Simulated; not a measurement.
# AuLa, PBE: a self-consistent calculation at fixed positions

Program: an electronic-structure code (development build), plane waves with its own PAW datasets. The cell is a known structure type with other elements put in, then strained and with its atoms displaced. It was generated, and needn't be a real material.

## Input

Lengths are in Å, energies in eV and positions fractional. Keys for the starting density, mixing and convergence are left out.

```yaml
crystal:
  lattice:
    - [3.679317, -0.055886, 0.00372]
    - [-0.055886, 3.751727, 0.008589]
    - [0.00372, 0.008589, 3.66085]
  atoms:
    - { symbol: Au, position: [0.001702, 0.977245, 0.01244] }
    - { symbol: La, position: [0.477556, 0.497364, 0.502574] }
kpoints:
  mp_grid: { grid: [5, 5, 5], shift: [0.5, 0.5, 0.5] }
magnetization:
  spin_polarized: false
scf:
  occupations: { method: fermi_dirac }
  lower_state_search: "off"
hamiltonian:
  pseudopotentials: { kind: paw }
  xc: pbe
basis:
  ecutwfc: 420
```

## Result

- Free energy: -19400.9169 eV per cell, -9700.4585 eV per atom (its zero depends on the PAW datasets)
- Energy extrapolated to zero smearing: -19400.8786 eV per cell
- Valence electrons: 30
- k-points at the start of the run: 63
- Spin: not polarised

Electrons near each atom are the smooth valence density's integral over a sphere (radii in Å: Au 1.40, La 1.40). The spheres may overlap, only waves up to 11 Å⁻¹ are summed, and the values aren't ionic charges.

| Atom | Electrons |
|---|---|
| Au 1 | 17.90 |
| La 2 | 8.25 |

Long-wave Fourier components of the smooth valence density, as its integral over the cell times exp(-iG·r), in electrons:

| h k l | d, Å | Re | Im |
|---|---|---|---|
| 0 1 0 | 3.750 | 8.19 | 1.89 |
| 1 0 0 | 3.678 | 8.38 | -0.92 |
| 0 0 1 | 3.661 | 8.27 | -0.99 |
| 1 -1 0 | 2.666 | 13.4 | -1.21 |
| 0 1 1 | 2.626 | 13.3 | 0.67 |
| 0 1 -1 | 2.614 | 13.0 | 2.34 |
| 1 0 1 | 2.597 | 13.0 | -0.53 |
| 1 0 -1 | 2.592 | 13.0 | 1.15 |
| 1 1 0 | 2.587 | 12.9 | 1.79 |
| 1 -1 -1 | 2.157 | 5.93 | -0.86 |
| 1 -1 1 | 2.154 | 5.72 | -2.01 |
| 1 1 1 | 2.118 | 5.83 | 0.16 |
| 1 1 -1 | 2.108 | 5.65 | 1.27 |
| 0 2 0 | 1.875 | 7.01 | 1.80 |

This state isn't known to be the ground state.
